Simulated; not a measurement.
# As2Se7VCs, r2SCAN: a self-consistent calculation at fixed positions

Program: an electronic-structure code (development build), plane waves with its own PAW datasets. The cell is a known structure type with other elements put in, then strained and with its atoms displaced. It was generated, and needn't be a real material.

## Input

Lengths are in Å, energies in eV and positions fractional. Keys for the starting density, mixing and convergence are left out.

```yaml
crystal:
  lattice:
    - [4.571359, 5.068822, 0.075662]
    - [4.475498, -4.982194, -0.114846]
    - [1.036132, -0.123686, -7.061885]
  atoms:
    - { symbol: As, position: [0.965273, 0.646798, 0.586808] }
    - { symbol: As, position: [0.30536, 0.083032, 0.435503] }
    - { symbol: Se, position: [0.738335, 0.597121, 0.76924] }
    - { symbol: Se, position: [0.362108, 0.289955, 0.230102] }
    - { symbol: Se, position: [0.856042, 0.545355, 0.336788] }
    - { symbol: Se, position: [0.457037, 0.194702, 0.646938] }
    - { symbol: Se, position: [0.210761, 0.571787, 0.705443] }
    - { symbol: Se, position: [0.42975, 0.764137, 0.266398] }
    - { symbol: Se, position: [0.016189, 0.984974, 0.498779] }
    - { symbol: V, position: [0.499468, 0.50796, 0.489425] }
    - { symbol: Cs, position: [0.892469, 0.103512, 0.031917] }
kpoints:
  mp_grid: { grid: [3, 3, 3], shift: [0.5, 0.5, 0.0] }
magnetization:
  spin_polarized: false
scf:
  occupations: { method: methfessel_paxton, width: 0.1202 }
  lower_state_search: "off"
hamiltonian:
  pseudopotentials: { kind: paw }
  xc: r2scan
basis:
  ecutwfc: 500
```

## Result

- Free energy: -56675.1001 eV per cell, -5152.2818 eV per atom (its zero depends on the PAW datasets)
- Energy extrapolated to zero smearing: -56675.1028 eV per cell
- Valence electrons: 164
- k-points at the start of the run: 14
- Spin: not polarised

Electrons near each atom are the smooth valence density's integral over a sphere (radii in Å: As 1.40, Se 1.40, V 1.40, Cs 1.40). The spheres may overlap, only waves up to 11 Å⁻¹ are summed, and the values aren't ionic charges.

| Atom | Electrons |
|---|---|
| As 1 | 15.69 |
| As 2 | 15.79 |
| Se 3 | 15.67 |
| Se 4 | 15.83 |
| Se 5 | 15.27 |
| Se 6 | 15.56 |
| Se 7 | 15.51 |
| Se 8 | 15.02 |
| Se 9 | 15.62 |
| V 10 | 12.42 |
| Cs 11 | 6.67 |

Long-wave Fourier components of the smooth valence density, as its integral over the cell times exp(-iG·r), in electrons:

| h k l | d, Å | Re | Im |
|---|---|---|---|
| 0 0 1 | 7.053 | -62.3 | -2.03 |
| 1 0 0 | 6.762 | -8.43 | -16.4 |
| 0 1 0 | 6.599 | -24.6 | 7.42 |
| 0 1 1 | 5.183 | -4.21 | -20.7 |
| 1 0 1 | 5.111 | -12.5 | 28.3 |
| 1 -1 0 | 5.022 | 21.4 | -41.0 |
| 1 0 -1 | 4.680 | 7.64 | 1.12 |
| 0 1 -1 | 4.523 | 10.7 | 8.32 |
| 1 1 0 | 4.472 | -15.5 | 2.59 |
| 1 -1 -1 | 4.167 | -18.6 | 40.5 |
| 1 1 1 | 4.062 | -19.5 | -4.39 |
| 1 -1 1 | 4.020 | -2.85 | 28.1 |
| 1 1 -1 | 3.544 | 26.7 | -2.56 |
| 0 0 2 | 3.527 | -16.7 | -6.70 |

This state isn't known to be the ground state.
